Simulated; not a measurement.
# Cs2ReBr6, r2SCAN: a self-consistent calculation at fixed positions

Program: an electronic-structure code (development build), plane waves with its own PAW datasets. The cell is a known structure type with other elements put in, then strained and with its atoms displaced. It was generated, and needn't be a real material.

## Input

Lengths are in Å, energies in eV and positions fractional. Keys for the starting density, mixing and convergence are left out.

```yaml
crystal:
  lattice:
    - [-0.004696, 5.328128, 5.30979]
    - [5.299092, -0.003743, 5.308837]
    - [5.289667, 5.31775, 0.005681]
  atoms:
    - { symbol: Cs, position: [0.242749, 0.255284, 0.285695] }
    - { symbol: Cs, position: [0.694748, 0.772791, 0.760822] }
    - { symbol: Re, position: [0.035517, 0.006756, 0.957057] }
    - { symbol: Br, position: [0.215445, 0.821962, 0.217916] }
    - { symbol: Br, position: [0.231972, 0.779721, 0.744416] }
    - { symbol: Br, position: [0.734984, 0.205112, 0.820759] }
    - { symbol: Br, position: [0.771115, 0.235207, 0.227911] }
    - { symbol: Br, position: [0.246362, 0.223103, 0.784303] }
    - { symbol: Br, position: [0.743427, 0.766221, 0.241393] }
kpoints:
  mp_grid: { grid: [3, 3, 3], shift: [0.5, 0.0, 0.0] }
magnetization:
  spin_polarized: false
scf:
  occupations: { method: gaussian, width: 0.012 }
  lower_state_search: "off"
hamiltonian:
  pseudopotentials: { kind: paw }
  xc: r2scan
basis:
  ecutwfc: 500
```

## Result

- Free energy: -39018.4476 eV per cell, -4335.3831 eV per atom (its zero depends on the PAW datasets)
- Energy extrapolated to zero smearing: -39018.4469 eV per cell
- Valence electrons: 75
- k-points at the start of the run: 14
- Spin: not polarised

Electrons near each atom are the smooth valence density's integral over a sphere (radii in Å: Cs 1.40, Re 1.40, Br 1.40). The spheres may overlap, only waves up to 11 Å⁻¹ are summed, and the values aren't ionic charges.

| Atom | Electrons |
|---|---|
| Cs 1 | 6.69 |
| Cs 2 | 6.69 |
| Re 3 | 13.80 |
| Br 4 | 6.22 |
| Br 5 | 6.24 |
| Br 6 | 6.19 |
| Br 7 | 6.13 |
| Br 8 | 6.30 |
| Br 9 | 6.09 |

Long-wave Fourier components of the smooth valence density, as the integral over the cell of the density times exp(-iG·r), in electrons:

| h k l | d, Å | Re | Im |
|---|---|---|---|
| 1 0 0 | 6.137 | 12.4 | -2.83 |
| 0 1 0 | 6.135 | 20.6 | -0.95 |
| 1 1 1 | 6.130 | 15.8 | 0.00 |
| 0 0 1 | 6.121 | 16.9 | 2.75 |
| 1 0 1 | 5.325 | 11.5 | -0.06 |
| 1 1 0 | 5.306 | 9.70 | -5.08 |
| 0 1 1 | 5.297 | 10.5 | 2.47 |
| 2 1 1 | 3.761 | 9.72 | -1.73 |
| 1 -1 0 | 3.760 | 10.9 | -1.47 |
| 0 1 -1 | 3.756 | 12.0 | -4.73 |
| 1 2 1 | 3.751 | 9.88 | -2.48 |
| 1 1 2 | 3.750 | 10.3 | 0.79 |
| 1 0 -1 | 3.747 | 8.45 | 0.09 |
| 2 0 1 | 3.212 | 8.59 | -1.36 |

This state isn't known to be the ground state.
